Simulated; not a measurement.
# HfSn3, a composed functional: a self-consistent calculation at fixed positions

Program: an electronic-structure code (development build), plane waves with its own PAW datasets. The cell is a known structure type with other elements put in, at an estimated volume. It was generated, and needn't be a real material.

## Input

Lengths are in Å, energies in eV and positions fractional. Keys for the starting density, mixing and convergence are left out.

```yaml
crystal:
  lattice:
    - [4.485233, 0.0, 0.0]
    - [0.0, 4.485233, 0.0]
    - [0.0, 0.0, 4.485233]
  atoms:
    - { symbol: Hf, position: [0.0, 0.0, 0.0] }
    - { symbol: Sn, position: [0.0, 0.5, 0.5] }
    - { symbol: Sn, position: [0.5, 0.0, 0.5] }
    - { symbol: Sn, position: [0.5, 0.5, 0.0] }
kpoints:
  mp_grid: { grid: [4, 4, 4], shift: [0.5, 0.5, 0.5] }
magnetization:
  spin_polarized: false
scf:
  occupations: { method: fermi_dirac, width: 0.0564 }
  lower_state_search: "off"
hamiltonian:
  pseudopotentials: { kind: paw }
  xc: { exchange: r2scan, correlation: pbe }
basis:
  ecutwfc: 500
```

## Result

- Free energy: -33845.0284 eV per cell, -8461.2571 eV per atom (its zero depends on the PAW datasets)
- Energy extrapolated to zero smearing: -33845.0136 eV per cell
- Valence electrons: 68
- k-points at the start of the run: 4
- Spin: not polarised

Electrons near each atom are the smooth valence density's integral over a sphere (radii in Å: Hf 1.40, Sn 1.40). The spheres may overlap, only waves up to 11 Å⁻¹ are summed, and the values aren't ionic charges.

| Atom | Electrons |
|---|---|
| Hf 1 | 23.83 |
| Sn 2 | 12.32 |
| Sn 3 | 12.32 |
| Sn 4 | 12.32 |

Long-wave Fourier components of the smooth valence density, as its integral over the cell times exp(-iG·r), in electrons:

| h k l | d, Å | Re | Im |
|---|---|---|---|
| 0 0 1 | 4.485 | 10.6 | 0.00 |
| 0 1 0 | 4.485 | 10.6 | 0.00 |
| 1 0 0 | 4.485 | 10.6 | 0.00 |
| 0 1 1 | 3.171 | 9.33 | 0.00 |
| 0 1 -1 | 3.171 | 9.33 | 0.00 |
| 1 0 1 | 3.171 | 9.33 | 0.00 |
| 1 0 -1 | 3.171 | 9.33 | 0.00 |
| 1 1 0 | 3.171 | 9.33 | 0.00 |
| 1 -1 0 | 3.171 | 9.33 | 0.00 |
| 1 1 1 | 2.590 | 36.8 | 0.00 |
| 1 1 -1 | 2.590 | 36.8 | 0.00 |
| 1 -1 1 | 2.590 | 36.8 | 0.00 |
| 1 -1 -1 | 2.590 | 36.8 | 0.00 |
| 0 0 2 | 2.243 | 31.7 | 0.00 |

This state isn't known to be the ground state.
